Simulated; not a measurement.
# Ag4Ba4, a composed functional: a self-consistent calculation at fixed positions

Program: an electronic-structure code (development build), plane waves with its own PAW datasets. The cell matches entry 2105337 of the Crystallography Open Database, at 1.028 times its volume per atom.

## Input

Lengths are in Å, energies in eV and positions fractional. Keys for the starting density, mixing and convergence are left out.

```yaml
crystal:
  lattice:
    - [8.736288, 0.0, 0.0]
    - [0.0, 5.027629, 0.0]
    - [0.0, 0.0, 6.711915]
  atoms:
    - { symbol: Ag, position: [0.033, 0.25, 0.631] }
    - { symbol: Ag, position: [0.467, 0.75, 0.131] }
    - { symbol: Ag, position: [0.533, 0.25, 0.869] }
    - { symbol: Ag, position: [0.967, 0.75, 0.369] }
    - { symbol: Ba, position: [0.18, 0.25, 0.129] }
    - { symbol: Ba, position: [0.32, 0.75, 0.629] }
    - { symbol: Ba, position: [0.68, 0.25, 0.371] }
    - { symbol: Ba, position: [0.82, 0.75, 0.871] }
kpoints:
  mp_grid: { grid: [1, 2, 2], shift: [0, 0, 0] }
magnetization:
  spin_polarized: false
scf:
  occupations: { method: fermi_dirac }
hamiltonian:
  pseudopotentials: { kind: paw }
  xc: { exchange: pbe, correlation: pbe, exx: { coeff: 0.362 } }
basis:
  ecutwfc: 420
```

## Result

The hybrid ran on the mesh above. Its free energy and density were then corrected to a 2×4×3 mesh, by adding the change that a PBE run showed between the two meshes.

- Free energy: -54199.3498 eV per cell, -6774.9187 eV per atom (its zero depends on the PAW datasets)
- Valence electrons: 116
- k-points at the start of the run: 4
- Spin: not polarised

Electrons near each atom are the smooth valence density's integral over a sphere (radii in Å: Ag 1.40, Ba 1.40). The spheres may overlap, only waves up to 11 Å⁻¹ are summed, and the values aren't ionic charges.

| Atom | Electrons |
|---|---|
| Ag 1 | 18.04 |
| Ag 2 | 18.04 |
| Ag 3 | 18.04 |
| Ag 4 | 18.04 |
| Ba 5 | 7.32 |
| Ba 6 | 7.32 |
| Ba 7 | 7.32 |
| Ba 8 | 7.32 |

Long-wave Fourier components of the smooth valence density, as the integral over the cell of the density times exp(-iG·r), in electrons:

| h k l | d, Å | Re | Im |
|---|---|---|---|
| 1 0 1 | 5.322 | -36.4 | 0.00 |
| 1 0 -1 | 5.322 | -36.4 | 0.00 |
| 2 0 0 | 4.368 | 42.7 | 0.00 |
| 0 1 1 | 4.024 | 29.3 | 0.00 |
| 0 1 -1 | 4.024 | -29.3 | 0.00 |
| 2 0 1 | 3.661 | 6.69 | 0.00 |
| 2 0 -1 | 3.661 | -6.69 | 0.00 |
| 1 1 1 | 3.655 | -3.40 | 0.00 |
| 1 1 -1 | 3.655 | -3.40 | 0.00 |
| 1 -1 1 | 3.655 | 3.40 | 0.00 |
| 1 -1 -1 | 3.655 | 3.40 | 0.00 |
| 0 0 2 | 3.356 | -5.10 | 0.00 |
| 2 1 0 | 3.297 | -34.0 | 0.00 |
| 2 -1 0 | 3.297 | 34.0 | 0.00 |

This state isn't known to be the ground state.
